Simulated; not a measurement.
# C4Rb4Pd2, PBE: a self-consistent calculation at fixed positions

Program: an electronic-structure code (development build), plane waves with its own PAW datasets. The cell is disordered. It was generated, and needn't be a real material.

## Input

Lengths are in Å, energies in eV and positions fractional. Keys for the starting density, mixing and convergence are left out.

```yaml
crystal:
  lattice:
    - [5.802512, 0.179888, 0.356705]
    - [-0.040588, 7.236804, -1.688551]
    - [-0.974755, 0.115882, 6.526298]
  atoms:
    - { symbol: C, position: [0.69688, 0.543316, 0.977793] }
    - { symbol: C, position: [0.271066, 0.253889, 0.502249] }
    - { symbol: C, position: [0.551231, 0.069503, 0.547192] }
    - { symbol: C, position: [0.408582, 0.866879, 0.656467] }
    - { symbol: Rb, position: [0.218528, 0.628824, 0.896849] }
    - { symbol: Rb, position: [0.715039, 0.432358, 0.532476] }
    - { symbol: Rb, position: [0.442216, 0.110909, 0.061734] }
    - { symbol: Rb, position: [0.968183, 0.939036, 0.355296] }
    - { symbol: Pd, position: [0.931569, 0.277541, 0.976575] }
    - { symbol: Pd, position: [0.196514, 0.520414, 0.349741] }
kpoints:
  mp_grid: { grid: [3, 3, 3], shift: [0.0, 0.0, 0.0] }
magnetization:
  spin_polarized: false
scf:
  occupations: { method: fermi_dirac }
  lower_state_search: "off"
hamiltonian:
  pseudopotentials: { kind: paw }
  xc: pbe
basis:
  ecutwfc: 420
```

## Result

- Free energy: -28000.0521 eV per cell, -2800.0052 eV per atom (its zero depends on the PAW datasets)
- Energy extrapolated to zero smearing: -27999.8787 eV per cell
- Valence electrons: 88
- k-points at the start of the run: 14
- Spin: not polarised

Electrons near each atom are the smooth valence density's integral over a sphere (radii in Å: C 1.06, Rb 1.40, Pd 1.40). The spheres may overlap, only waves up to 11 Å⁻¹ are summed, and the values aren't ionic charges.

| Atom | Electrons |
|---|---|
| C 1 | 3.10 |
| C 2 | 3.12 |
| C 3 | 3.16 |
| C 4 | 3.12 |
| Rb 5 | 7.50 |
| Rb 6 | 7.51 |
| Rb 7 | 7.49 |
| Rb 8 | 7.48 |
| Pd 9 | 17.02 |
| Pd 10 | 17.01 |

Long-wave Fourier components of the smooth valence density, as its integral over the cell times exp(-iG·r), in electrons:

| h k l | d, Å | Re | Im |
|---|---|---|---|
| 0 1 0 | 7.271 | -16.7 | -15.5 |
| 0 0 1 | 6.433 | 1.95 | -8.78 |
| 1 0 0 | 5.795 | 11.9 | -10.4 |
| 0 1 -1 | 5.404 | 2.12 | -14.6 |
| 1 -1 0 | 4.548 | -19.7 | 13.8 |
| 1 1 0 | 4.515 | 1.41 | 1.94 |
| 1 0 -1 | 4.502 | 16.2 | 14.4 |
| 0 1 1 | 4.389 | 2.12 | -6.55 |
| 1 0 1 | 4.133 | -1.38 | 0.00 |
| 1 1 -1 | 4.090 | -14.7 | -20.2 |
| 1 -1 1 | 3.827 | -4.49 | 0.32 |
| 0 2 0 | 3.635 | 9.10 | -2.27 |
| 1 -1 -1 | 3.610 | -13.6 | 10.2 |
| 0 2 -1 | 3.489 | -19.2 | 5.22 |

This state isn't known to be the ground state.
